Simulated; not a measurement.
# SnRhK4Cu2, r2SCAN with spin-orbit coupling: a self-consistent calculation at fixed positions

Program: an electronic-structure code (development build), plane waves with its own PAW datasets. The cell is a known structure type with other elements put in, at an estimated volume. It was generated, and needn't be a real material.

## Input

Lengths are in Å, energies in eV and positions fractional. Keys for the starting density, mixing and convergence are left out.

```yaml
crystal:
  lattice:
    - [0.0, 6.204748, 0.0]
    - [6.204748, 0.0, 0.0]
    - [3.102374, 3.102374, -6.203483]
  atoms:
    - { symbol: Sn, position: [0.5, 0.5, 0.0] }
    - { symbol: Rh, position: [0.0, 0.0, 0.0] }
    - { symbol: K, position: [0.3753, 0.3753, 0.7336] }
    - { symbol: K, position: [0.6247, 0.1089, 0.2664] }
    - { symbol: K, position: [0.8911, 0.8911, 0.7336] }
    - { symbol: K, position: [0.1089, 0.6247, 0.2664] }
    - { symbol: Cu, position: [0.75, 0.25, 0.5] }
    - { symbol: Cu, position: [0.25, 0.75, 0.5] }
kpoints:
  mp_grid: { grid: [3, 3, 3], shift: [0.0, 0.0, 0.0] }
magnetization:
  noncollinear: true
  spin_orbit: true
scf:
  occupations: { method: gaussian, width: 0.2157 }
hamiltonian:
  pseudopotentials: { kind: paw_fr }
  xc: r2scan
basis:
  ecutwfc: 500
```

## Result

- Free energy: -31851.2112 eV per cell, -3981.4014 eV per atom (its zero depends on the PAW datasets)
- Energy extrapolated to zero smearing: -31851.1215 eV per cell
- Valence electrons: 105
- k-points at the start of the run: 6
- Spin: spinor wavefunctions, with every site's spin moment under 0.01 μB

Electrons near each atom are the smooth valence density's integral over a sphere (radii in Å: Sn 1.40, Rh 1.40, K 1.40, Cu 1.40). The spheres may overlap, only waves up to 11 Å⁻¹ are summed, and the values aren't ionic charges.

| Atom | Electrons |
|---|---|
| Sn 1 | 12.28 |
| Rh 2 | 16.14 |
| K 3 | 8.04 |
| K 4 | 8.04 |
| K 5 | 8.04 |
| K 6 | 8.04 |
| Cu 7 | 18.35 |
| Cu 8 | 18.35 |

Long-wave Fourier components of the smooth valence density, as its integral over the cell times exp(-iG·r), in electrons:

| h k l | d, Å | Re | Im |
|---|---|---|---|
| 0 0 1 | 6.204 | -11.3 | 0.00 |
| 0 1 0 | 5.550 | 4.14 | 0.00 |
| 0 1 1 | 5.550 | 4.14 | 0.00 |
| 1 0 0 | 5.550 | 4.14 | 0.00 |
| 1 0 1 | 5.550 | 4.14 | 0.00 |
| 1 1 1 | 4.387 | -9.14 | 0.00 |
| 1 -1 0 | 4.387 | -9.14 | 0.00 |
| 1 1 0 | 3.582 | 53.1 | 22.7 |
| 1 1 2 | 3.582 | 53.1 | -22.7 |
| 1 -1 1 | 3.582 | 53.1 | 22.7 |
| 1 -1 -1 | 3.582 | 53.1 | -22.7 |
| 0 1 2 | 3.441 | 2.06 | 0.00 |
| 0 1 -1 | 3.441 | 2.06 | 0.00 |
| 1 0 2 | 3.441 | 2.06 | 0.00 |

A later search on this cell and these settings reached a state 25 meV per atom lower, so the state above isn't the ground state.
